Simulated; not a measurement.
# YAg, r2SCAN: a self-consistent calculation at fixed positions

Program: an electronic-structure code (development build), plane waves with its own PAW datasets. The cell is a known structure type with other elements put in, at an estimated volume. It was generated, and needn't be a real material.

## Input

Lengths are in Å, energies in eV and positions fractional. Keys for the starting density, mixing and convergence are left out.

```yaml
crystal:
  lattice:
    - [3.61326, 0.0, 0.0]
    - [0.0, 3.61326, 0.0]
    - [0.0, 0.0, 3.61326]
  atoms:
    - { symbol: "Y", position: [0.5, 0.5, 0.5] }
    - { symbol: Ag, position: [0.0, 0.0, 0.0] }
kpoints:
  mp_grid: { grid: [5, 5, 5], shift: [0.5, 0.5, 0.5] }
magnetization:
  spin_polarized: false
scf:
  occupations: { method: methfessel_paxton, width: 0.0254 }
  lower_state_search: "off"
hamiltonian:
  pseudopotentials: { kind: paw }
  xc: r2scan
basis:
  ecutwfc: 500
```

## Result

- Free energy: -11464.2496 eV per cell, -5732.1248 eV per atom (its zero depends on the PAW datasets)
- Energy extrapolated to zero smearing: -11464.2494 eV per cell
- Valence electrons: 30
- k-points at the start of the run: 10
- Spin: not polarised

Electrons near each atom are the smooth valence density's integral over a sphere (radii in Å: Y 1.40, Ag 1.40). The spheres may overlap, only waves up to 11 Å⁻¹ are summed, and the values aren't ionic charges.

| Atom | Electrons |
|---|---|
| Y 1 | 8.81 |
| Ag 2 | 18.16 |

Long-wave Fourier components of the smooth valence density, as its integral over the cell times exp(-iG·r), in electrons:

| h k l | d, Å | Re | Im |
|---|---|---|---|
| 0 0 1 | 3.613 | 7.97 | 0.00 |
| 0 1 0 | 3.613 | 7.97 | 0.00 |
| 1 0 0 | 3.613 | 7.97 | 0.00 |
| 0 1 1 | 2.555 | 15.3 | 0.00 |
| 0 1 -1 | 2.555 | 15.3 | 0.00 |
| 1 0 1 | 2.555 | 15.3 | 0.00 |
| 1 0 -1 | 2.555 | 15.3 | 0.00 |
| 1 1 0 | 2.555 | 15.3 | 0.00 |
| 1 -1 0 | 2.555 | 15.3 | 0.00 |
| 1 1 1 | 2.086 | 5.58 | 0.00 |
| 1 1 -1 | 2.086 | 5.58 | 0.00 |
| 1 -1 1 | 2.086 | 5.58 | 0.00 |
| 1 -1 -1 | 2.086 | 5.58 | 0.00 |
| 0 0 2 | 1.807 | 9.38 | 0.00 |

This state isn't known to be the ground state.
